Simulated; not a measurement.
# NdBi, PBE: a self-consistent calculation at fixed positions

Program: an electronic-structure code (development build), plane waves with its own PAW datasets. The cell is disordered. It was generated, and needn't be a real material.

## Input

Lengths are in Å, energies in eV and positions fractional. Keys for the starting density, mixing and convergence are left out.

```yaml
crystal:
  lattice:
    - [4.024988, 0.377068, -0.046908]
    - [-0.721695, 3.870668, -0.364956]
    - [-0.283238, 0.830335, 4.115021]
  atoms:
    - { symbol: Nd, position: [0.460807, 0.721689, 0.948956] }
    - { symbol: Bi, position: [0.892672, 0.206287, 0.424403] }
  symmetry: { detect: false, time_reversal: true }
kpoints:
  mp_grid: { grid: [5, 5, 4], shift: [0.5, 0.0, 0.0] }
magnetization:
  spin_polarized: true
scf:
  occupations: { method: fermi_dirac }
  lower_state_search: "off"
hamiltonian:
  pseudopotentials: { kind: paw }
  xc: pbe
basis:
  ecutwfc: 420
```

## Result

- Free energy: -19729.0474 eV per cell, -9864.5237 eV per atom (its zero depends on the PAW datasets)
- Energy extrapolated to zero smearing: -19728.9754 eV per cell
- Valence electrons: 29
- k-points at the start of the run: 51
- Spin: collinear
- Total spin moment of the cell: about 3.5 μB

Electrons near each atom are the smooth valence density's integral over a sphere (radii in Å: Nd 1.40, Bi 1.40). The spheres may overlap, only waves up to 11 Å⁻¹ are summed, and the values aren't ionic charges. The spin moments are the program's own, from other spheres that don't overlap.

| Atom | Electrons | Spin moment, μB |
|---|---|---|
| Nd 1 | 11.54 | 3.45 |
| Bi 2 | 12.95 | -0.06 |

Long-wave Fourier components of the smooth valence density, as its integral over the cell times exp(-iG·r), in electrons:

| h k l | d, Å | Re | Im |
|---|---|---|---|
| 0 0 1 | 4.174 | -0.78 | -1.99 |
| 1 0 0 | 4.022 | -0.52 | 4.32 |
| 0 1 0 | 3.914 | 1.23 | -1.25 |
| 0 1 1 | 3.027 | -8.65 | 11.7 |
| 1 0 -1 | 2.972 | -14.2 | -1.06 |
| 1 -1 0 | 2.929 | -3.43 | 13.5 |
| 1 0 1 | 2.826 | -8.16 | -9.97 |
| 0 1 -1 | 2.710 | 2.20 | 12.5 |
| 1 1 0 | 2.695 | 7.97 | -9.25 |
| 1 -1 -1 | 2.545 | 0.83 | -1.29 |
| 1 1 1 | 2.309 | -2.36 | -2.51 |
| 1 -1 1 | 2.274 | 2.42 | 0.63 |
| 1 1 -1 | 2.222 | -1.91 | 0.39 |
| 0 0 2 | 2.087 | 5.58 | 5.91 |

This state isn't known to be the ground state. An open f shell has many self-consistent states, and a run often ends in a higher one.
